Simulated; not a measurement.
# P2K4Be, r2SCAN: a self-consistent calculation at fixed positions

Program: an electronic-structure code (development build), plane waves with its own PAW datasets. The cell is a slab in vacuum. It was generated, and needn't be a real material.

## Input

Lengths are in Å, energies in eV and positions fractional. Keys for the starting density, mixing and convergence are left out.

```yaml
crystal:
  lattice:
    - [8.954108, 0.0, 0.0]
    - [-1.484031, -5.174916, 0.0]
    - [0.0, 0.0, 21.40384572]
  atoms:
    - { symbol: P, position: [0.244087, 0.073782, 0.3971249] }
    - { symbol: P, position: [0.652722, 0.340805, 0.58522851] }
    - { symbol: K, position: [0.086444, 0.54254, 0.46585207] }
    - { symbol: K, position: [0.797118, 0.87239, 0.51832957] }
    - { symbol: K, position: [0.614122, 0.280605, 0.42511832] }
    - { symbol: K, position: [0.281905, 0.165176, 0.55924839] }
    - { symbol: Be, position: [0.898769, 0.471822, 0.60287511] }
kpoints:
  mp_grid: { grid: [2, 4, 1], shift: [0.0, 0.0, 0.0] }
magnetization:
  spin_polarized: false
scf:
  occupations: { method: gaussian, width: 0.0747 }
  lower_state_search: "off"
hamiltonian:
  pseudopotentials: { kind: paw }
  xc: r2scan
efield:
  axis: 3
  dipole_correction: true
basis:
  ecutwfc: 500
```

## Result

- Free energy: -7777.7818 eV per cell, -1111.1117 eV per atom (its zero depends on the PAW datasets)
- Energy extrapolated to zero smearing: -7777.7634 eV per cell
- Valence electrons: 48
- k-points at the start of the run: 6
- Spin: not polarised

Electrons near each atom are the smooth valence density's integral over a sphere (radii in Å: P 1.39, K 1.40, Be 1.31). The spheres may overlap, only waves up to 11 Å⁻¹ are summed, and the values aren't ionic charges.

| Atom | Electrons |
|---|---|
| P 1 | 4.01 |
| P 2 | 4.24 |
| K 3 | 7.83 |
| K 4 | 7.84 |
| K 5 | 7.82 |
| K 6 | 7.81 |
| Be 7 | 1.40 |

Long-wave Fourier components of the smooth valence density, as its integral over the cell times exp(-iG·r), in electrons:

| h k l | d, Å | Re | Im |
|---|---|---|---|
| 0 0 1 | 21.404 | -43.2 | -0.91 |
| 0 0 2 | 10.702 | 30.9 | 1.27 |
| 1 0 0 | 8.607 | 0.45 | 0.98 |
| 1 0 1 | 7.986 | -3.29 | -1.00 |
| 1 0 -1 | 7.986 | 1.08 | -1.45 |
| 0 0 3 | 7.135 | -16.0 | -0.86 |
| 1 0 2 | 6.707 | 5.62 | 1.60 |
| 1 0 -2 | 6.707 | 0.06 | 1.96 |
| 1 0 3 | 5.493 | -6.58 | -2.56 |
| 1 0 -3 | 5.493 | -3.61 | -1.99 |
| 0 0 4 | 5.351 | 3.24 | -0.10 |
| 0 1 0 | 5.175 | 0.51 | -11.1 |
| 1 -1 0 | 5.099 | 0.46 | -13.0 |
| 0 1 1 | 5.030 | -0.76 | 9.19 |

This state isn't known to be the ground state.
